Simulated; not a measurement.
# O5Co2Sr4Cl2, a composed functional: a self-consistent calculation at fixed positions

Program: an electronic-structure code (development build), plane waves with its own PAW datasets. The cell is a crystal's, with a point defect. It was generated, and needn't be a real material.

## Input

Lengths are in Å, energies in eV and positions fractional. Keys for the starting density, mixing and convergence are left out.

```yaml
crystal:
  lattice:
    - [3.658918, -0.040791, 0.018914]
    - [-0.040791, 3.723666, 0.034845]
    - [0.069348, 0.127757, 14.622837]
  atoms:
    - { symbol: O, position: [0.741881, 0.739457, 0.92422] }
    - { symbol: Co, position: [0.248878, 0.255261, 0.204233] }
    - { symbol: Co, position: [0.757369, 0.750657, 0.794747] }
    - { symbol: Sr, position: [0.747747, 0.760449, 0.344407] }
    - { symbol: Sr, position: [0.261442, 0.249978, 0.655094] }
    - { symbol: Sr, position: [0.740662, 0.74909, 0.097389] }
    - { symbol: Sr, position: [0.251209, 0.272846, 0.899519] }
    - { symbol: Cl, position: [0.250817, 0.257963, 0.424227] }
    - { symbol: Cl, position: [0.749689, 0.739713, 0.575806] }
    - { symbol: O, position: [0.251733, 0.746338, 0.229652] }
    - { symbol: O, position: [0.752552, 0.238975, 0.22809] }
    - { symbol: O, position: [0.749571, 0.266422, 0.774672] }
    - { symbol: O, position: [0.251474, 0.752562, 0.772409] }
kpoints:
  mp_grid: { grid: [5, 5, 2], shift: [0.5, 0.0, 0.0] }
magnetization:
  spin_polarized: false
scf:
  occupations: { method: fermi_dirac, width: 0.0389 }
  lower_state_search: "off"
hamiltonian:
  pseudopotentials: { kind: paw }
  xc: { exchange: { rpw86: 0.42, slater: 0.58 }, correlation: lyp }
total_charge: -1
basis:
  ecutwfc: 420
```

## Result

- Free energy: -28983.1898 eV per cell, -2229.4761 eV per atom (its zero depends on the PAW datasets)
- Energy extrapolated to zero smearing: -28983.1672 eV per cell
- Valence electrons: 119
- k-points at the start of the run: 26
- Spin: not polarised

Electrons near each atom are the smooth valence density's integral over a sphere (radii in Å: O 0.95, Co 1.39, Sr 1.40, Cl 1.28). The spheres may overlap, only waves up to 11 Å⁻¹ are summed, and the values aren't ionic charges.

| Atom | Electrons |
|---|---|
| O 1 | 5.65 |
| Co 2 | 17.76 |
| Co 3 | 18.12 |
| Sr 4 | 8.24 |
| Sr 5 | 8.22 |
| Sr 6 | 8.19 |
| Sr 7 | 8.21 |
| Cl 8 | 6.32 |
| Cl 9 | 6.32 |
| O 10 | 5.73 |
| O 11 | 5.75 |
| O 12 | 5.75 |
| O 13 | 5.76 |

Long-wave Fourier components of the smooth valence density, as its integral over the cell times exp(-iG·r), in electrons:

| h k l | d, Å | Re | Im |
|---|---|---|---|
| 0 0 1 | 14.620 | 10.8 | 2.86 |
| 0 0 2 | 7.310 | -39.6 | 4.94 |
| 0 0 3 | 4.873 | -22.5 | 5.35 |
| 0 1 0 | 3.723 | -1.96 | 5.02 |
| 1 0 0 | 3.658 | -0.48 | 4.90 |
| 0 0 4 | 3.655 | 6.44 | 4.08 |
| 0 1 1 | 3.623 | -17.4 | 3.18 |
| 0 1 -1 | 3.592 | 15.6 | 5.40 |
| 1 0 1 | 3.557 | -16.5 | 4.64 |
| 1 0 -1 | 3.540 | 16.4 | 4.21 |
| 0 1 2 | 3.342 | -11.8 | 2.31 |
| 0 1 -2 | 3.293 | 11.1 | 3.28 |
| 1 0 2 | 3.285 | -12.1 | 3.50 |
| 1 0 -2 | 3.258 | 10.8 | 2.35 |

This state isn't known to be the ground state.
